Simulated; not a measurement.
# Si4Ho2, a composed functional: a self-consistent calculation at fixed positions

Program: an electronic-structure code (development build), plane waves with its own PAW datasets. The cell is a known structure type with other elements put in, at an estimated volume. It was generated, and needn't be a real material.

## Input

Lengths are in Å, energies in eV and positions fractional. Keys for the starting density, mixing and convergence are left out.

```yaml
crystal:
  lattice:
    - [3.90193146, 0.0, 0.0]
    - [1.95096573, -7.75700983, 0.0]
    - [0.0, 0.0, -3.86613412]
  atoms:
    - { symbol: Si, position: [0.4478, 0.1044, 0.75] }
    - { symbol: Si, position: [0.5522, 0.8956, 0.25] }
    - { symbol: Ho, position: [0.1054, 0.7892, 0.75] }
    - { symbol: Ho, position: [0.8946, 0.2108, 0.25] }
    - { symbol: Si, position: [0.7504, 0.4992, 0.75] }
    - { symbol: Si, position: [0.2496, 0.5008, 0.25] }
kpoints:
  mp_grid: { grid: [5, 3, 5], shift: [0.0, 0.0, 0.5] }
magnetization:
  spin_polarized: false
scf:
  occupations: { method: fermi_dirac }
  lower_state_search: "off"
hamiltonian:
  pseudopotentials: { kind: paw }
  xc: { exchange: rpbe, correlation: lda }
basis:
  ecutwfc: 420
```

## Result

- Free energy: -25425.6881 eV per cell, -4237.6147 eV per atom (its zero depends on the PAW datasets)
- Energy extrapolated to zero smearing: -25425.0630 eV per cell
- Valence electrons: 58
- k-points at the start of the run: 24
- Spin: not polarised

Electrons near each atom are the smooth valence density's integral over a sphere (radii in Å: Si 1.40, Ho 1.40). The spheres may overlap, only waves up to 11 Å⁻¹ are summed, and the values aren't ionic charges.

| Atom | Electrons |
|---|---|
| Si 1 | 3.42 |
| Si 2 | 3.42 |
| Ho 3 | 19.10 |
| Ho 4 | 19.10 |
| Si 5 | 3.21 |
| Si 6 | 3.21 |

Long-wave Fourier components of the smooth valence density, as the integral over the cell of the density times exp(-iG·r), in electrons:

| h k l | d, Å | Re | Im |
|---|---|---|---|
| 0 1 0 | 7.757 | 8.08 | 0.00 |
| 0 2 0 | 3.878 | -23.1 | 0.00 |
| 1 0 0 | 3.784 | 21.2 | 0.00 |
| 1 1 0 | 3.784 | 21.2 | 0.00 |
| 0 1 1 | 3.460 | -26.8 | 0.00 |
| 0 1 -1 | 3.460 | 26.8 | 0.00 |
| 1 2 0 | 3.115 | -12.6 | 0.00 |
| 1 -1 0 | 3.115 | -12.6 | 0.00 |
| 0 2 1 | 2.738 | -10.4 | 0.00 |
| 0 2 -1 | 2.738 | 10.4 | 0.00 |
| 1 0 1 | 2.704 | 14.4 | 0.00 |
| 1 0 -1 | 2.704 | -14.4 | 0.00 |
| 1 1 1 | 2.704 | -14.4 | 0.00 |
| 1 1 -1 | 2.704 | 14.4 | 0.00 |

This state isn't known to be the ground state. Spin polarisation was switched off, and a magnetic state may lie much lower.
